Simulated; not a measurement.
# Ni4O10, PBE: a self-consistent calculation at fixed positions

Program: an electronic-structure code (development build), plane waves with its own PAW datasets. The cell is a known structure type with other elements put in, at an estimated volume. It was generated, and needn't be a real material.

## Input

Lengths are in Å, energies in eV and positions fractional. Keys for the starting density, mixing and convergence are left out.

```yaml
crystal:
  lattice:
    - [0.0, 4.518011, 0.0]
    - [5.950525, -2.259006, 0.0]
    - [1.267756, 0.0, -4.986679]
  atoms:
    - { symbol: Ni, position: [0.3865, 0.279, 0.7377] }
    - { symbol: Ni, position: [0.1075, 0.721, 0.7623] }
    - { symbol: Ni, position: [0.6135, 0.721, 0.2623] }
    - { symbol: Ni, position: [0.8925, 0.279, 0.2377] }
    - { symbol: O, position: [0.102, 0.0, 0.75] }
    - { symbol: O, position: [0.898, 0.0, 0.25] }
    - { symbol: O, position: [0.44, 0.778, 0.01] }
    - { symbol: O, position: [0.662, 0.222, 0.49] }
    - { symbol: O, position: [0.56, 0.222, 0.99] }
    - { symbol: O, position: [0.338, 0.778, 0.51] }
    - { symbol: O, position: [0.73, 0.598, 0.645] }
    - { symbol: O, position: [0.132, 0.402, 0.855] }
    - { symbol: O, position: [0.27, 0.402, 0.355] }
    - { symbol: O, position: [0.868, 0.598, 0.145] }
kpoints:
  mp_grid: { grid: [4, 3, 4], shift: [0.5, 0.5, 0.0] }
magnetization:
  spin_polarized: false
scf:
  occupations: { method: fermi_dirac, width: 0.0389 }
  lower_state_search: "off"
hamiltonian:
  pseudopotentials: { kind: paw }
  xc: pbe
basis:
  ecutwfc: 420
```

## Result

- Free energy: -29006.6303 eV per cell, -2071.9022 eV per atom (its zero depends on the PAW datasets)
- Energy extrapolated to zero smearing: -29006.5885 eV per cell
- Valence electrons: 132
- k-points at the start of the run: 24
- Spin: not polarised

Electrons near each atom are the smooth valence density's integral over a sphere (radii in Å: Ni 1.38, O 0.95). The spheres may overlap, only waves up to 11 Å⁻¹ are summed, and the values aren't ionic charges.

| Atom | Electrons |
|---|---|
| Ni 1 | 19.72 |
| Ni 2 | 19.72 |
| Ni 3 | 19.72 |
| Ni 4 | 19.72 |
| O 5 | 5.57 |
| O 6 | 5.57 |
| O 7 | 5.70 |
| O 8 | 5.70 |
| O 9 | 5.70 |
| O 10 | 5.70 |
| O 11 | 5.55 |
| O 12 | 5.55 |
| O 13 | 5.55 |
| O 14 | 5.55 |

Long-wave Fourier components of the smooth valence density, as its integral over the cell times exp(-iG·r), in electrons:

| h k l | d, Å | Re | Im |
|---|---|---|---|
| 0 1 0 | 5.767 | -14.8 | 0.00 |
| 1 0 0 | 4.207 | -0.27 | 0.00 |
| 1 -1 0 | 4.207 | -0.27 | 0.00 |
| 1 0 1 | 3.368 | 43.6 | 0.00 |
| 1 -1 -1 | 3.368 | -43.6 | 0.00 |
| 1 0 -1 | 3.082 | -34.2 | 0.00 |
| 1 -1 1 | 3.082 | 34.2 | 0.00 |
| 1 1 0 | 2.928 | 1.71 | 0.00 |
| 1 -2 0 | 2.928 | 1.71 | 0.00 |
| 0 2 0 | 2.884 | -50.5 | 0.00 |
| 1 1 1 | 2.761 | -40.4 | 0.00 |
| 1 -2 -1 | 2.761 | 40.4 | 0.00 |
| 0 1 2 | 2.527 | 10.1 | 0.00 |
| 0 0 2 | 2.493 | -44.1 | 0.00 |

This state isn't known to be the ground state.
